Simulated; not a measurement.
# B2LiRh, a composed functional: a self-consistent calculation at fixed positions

Program: an electronic-structure code (development build), plane waves with its own PAW datasets. The cell is a known structure type with other elements put in, then strained and with its atoms displaced. It was generated, and needn't be a real material.

## Input

Lengths are in Å, energies in eV and positions fractional. Keys for the starting density, mixing and convergence are left out.

```yaml
crystal:
  lattice:
    - [0.047263, 2.568327, 2.613011]
    - [2.656149, 0.041644, 2.61863]
    - [2.674511, 2.592307, 0.023282]
  atoms:
    - { symbol: B, position: [0.2322, 0.257084, 0.258041] }
    - { symbol: B, position: [0.734376, 0.749157, 0.759345] }
    - { symbol: Li, position: [0.999537, 0.998103, 0.001542] }
    - { symbol: Rh, position: [0.504307, 0.503124, 0.498749] }
kpoints:
  mp_grid: { grid: [4, 4, 4], shift: [0, 0, 0] }
magnetization:
  spin_polarized: false
scf:
  occupations: { method: fermi_dirac }
hamiltonian:
  pseudopotentials: { kind: paw }
  xc: { preset: r2scan0, exx: 0.16 }
basis:
  ecutwfc: 500
```

## Result

The hybrid ran on the mesh above. Its free energy and density were then corrected to a 6×6×6 mesh, by adding the change that an r2SCAN run showed between the two meshes.

- Free energy: -6931.7271 eV per cell, -1732.9318 eV per atom (its zero depends on the PAW datasets)
- Valence electrons: 26
- k-points at the start of the run: 36
- Spin: not polarised

Electrons near each atom are the smooth valence density's integral over a sphere (radii in Å: B 1.15, Li 1.40, Rh 1.40). The spheres may overlap, only waves up to 11 Å⁻¹ are summed, and the values aren't ionic charges.

| Atom | Electrons |
|---|---|
| B 1 | 2.71 |
| B 2 | 2.70 |
| Li 3 | 3.97 |
| Rh 4 | 16.94 |

Long-wave Fourier components of the smooth valence density, as its integral over the cell times exp(-iG·r), in electrons:

| h k l | d, Å | Re | Im |
|---|---|---|---|
| 1 1 1 | 3.047 | -8.88 | 0.44 |
| 0 0 1 | 3.011 | -8.82 | -0.11 |
| 0 1 0 | 2.982 | -8.82 | 0.24 |
| 1 0 0 | 2.974 | -8.72 | 0.31 |
| 0 1 1 | 2.641 | 9.29 | 0.06 |
| 1 1 0 | 2.604 | 9.18 | -0.61 |
| 1 0 1 | 2.559 | 9.06 | -0.30 |
| 1 2 1 | 1.864 | 7.83 | -0.31 |
| 1 1 2 | 1.861 | 7.82 | -0.20 |
| 1 0 -1 | 1.844 | 7.66 | -0.08 |
| 2 1 1 | 1.831 | 7.55 | -0.27 |
| 0 1 -1 | 1.819 | 7.47 | -0.10 |
| 1 -1 0 | 1.815 | 7.43 | 0.02 |
| 1 2 2 | 1.603 | -3.06 | 0.20 |

This state isn't known to be the ground state.
